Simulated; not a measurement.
# KRh2P2, HSE06: a self-consistent calculation at fixed positions

Program: an electronic-structure code (development build), plane waves with its own PAW datasets. The cell is strained, with displaced atoms. It was generated, and needn't be a real material.

## Input

Lengths are in Å, energies in eV and positions fractional. Keys for the starting density, mixing and convergence are left out.

```yaml
crystal:
  lattice:
    - [0.039376, 3.928446, 0.012074]
    - [3.804376, 0.039376, -0.020098]
    - [1.955474, 1.963726, -6.566391]
  atoms:
    - { symbol: K, position: [0.027683, 0.991153, 0.00539], spin: 0.0 }
    - { symbol: Rh, position: [0.753984, 0.213656, 0.504672], spin: 1.0 }
    - { symbol: Rh, position: [0.221338, 0.718804, 0.508005], spin: 1.0 }
    - { symbol: P, position: [0.344583, 0.384491, 0.284862], spin: 0.0 }
    - { symbol: P, position: [0.643783, 0.631387, 0.729565], spin: 0.0 }
kpoints:
  mp_grid: { grid: [3, 3, 2], shift: [0, 0, 0] }
magnetization:
  spin_polarized: true
scf:
  occupations: { method: fermi_dirac }
hamiltonian:
  pseudopotentials: { kind: paw }
  xc: hse06
basis:
  ecutwfc: 420
```

## Result

The hybrid ran on the mesh above. Its free energy and density were then corrected to a 5×5×3 mesh, by adding the change that a PBE run showed between the two meshes.

- Free energy: -15863.6953 eV per cell, -3172.7391 eV per atom (its zero depends on the PAW datasets)
- Valence electrons: 53
- k-points at the start of the run: 10
- Spin: collinear, with every site's spin moment under 0.01 μB

Electrons near each atom are the smooth valence density's integral over a sphere (radii in Å: K 1.40, Rh 1.40, P 1.39). The spheres may overlap, only waves up to 11 Å⁻¹ are summed, and the values aren't ionic charges.

| Atom | Electrons |
|---|---|
| K 1 | 7.88 |
| Rh 2 | 16.52 |
| Rh 3 | 16.55 |
| P 4 | 4.72 |
| P 5 | 4.69 |

Long-wave Fourier components of the smooth valence density, as its integral over the cell times exp(-iG·r), in electrons:

| h k l | d, Å | Re | Im |
|---|---|---|---|
| 0 0 1 | 6.562 | -24.3 | 1.02 |
| 1 0 0 | 3.769 | 5.43 | -0.96 |
| 1 0 1 | 3.756 | -0.04 | -1.31 |
| 0 1 1 | 3.664 | 2.45 | 0.27 |
| 0 1 0 | 3.643 | 2.72 | 0.57 |
| 0 0 2 | 3.281 | 24.3 | -1.83 |
| 1 0 -1 | 2.932 | 5.39 | -0.73 |
| 1 0 2 | 2.913 | 9.09 | -1.31 |
| 0 1 2 | 2.885 | 8.36 | -0.35 |
| 0 1 -1 | 2.856 | 7.07 | 0.38 |
| 1 1 1 | 2.761 | -11.7 | -5.82 |
| 1 -1 0 | 2.705 | -12.0 | 1.83 |
| 1 1 2 | 2.548 | 21.7 | 3.10 |
| 1 1 0 | 2.542 | 21.4 | 4.74 |

This state isn't known to be the ground state.
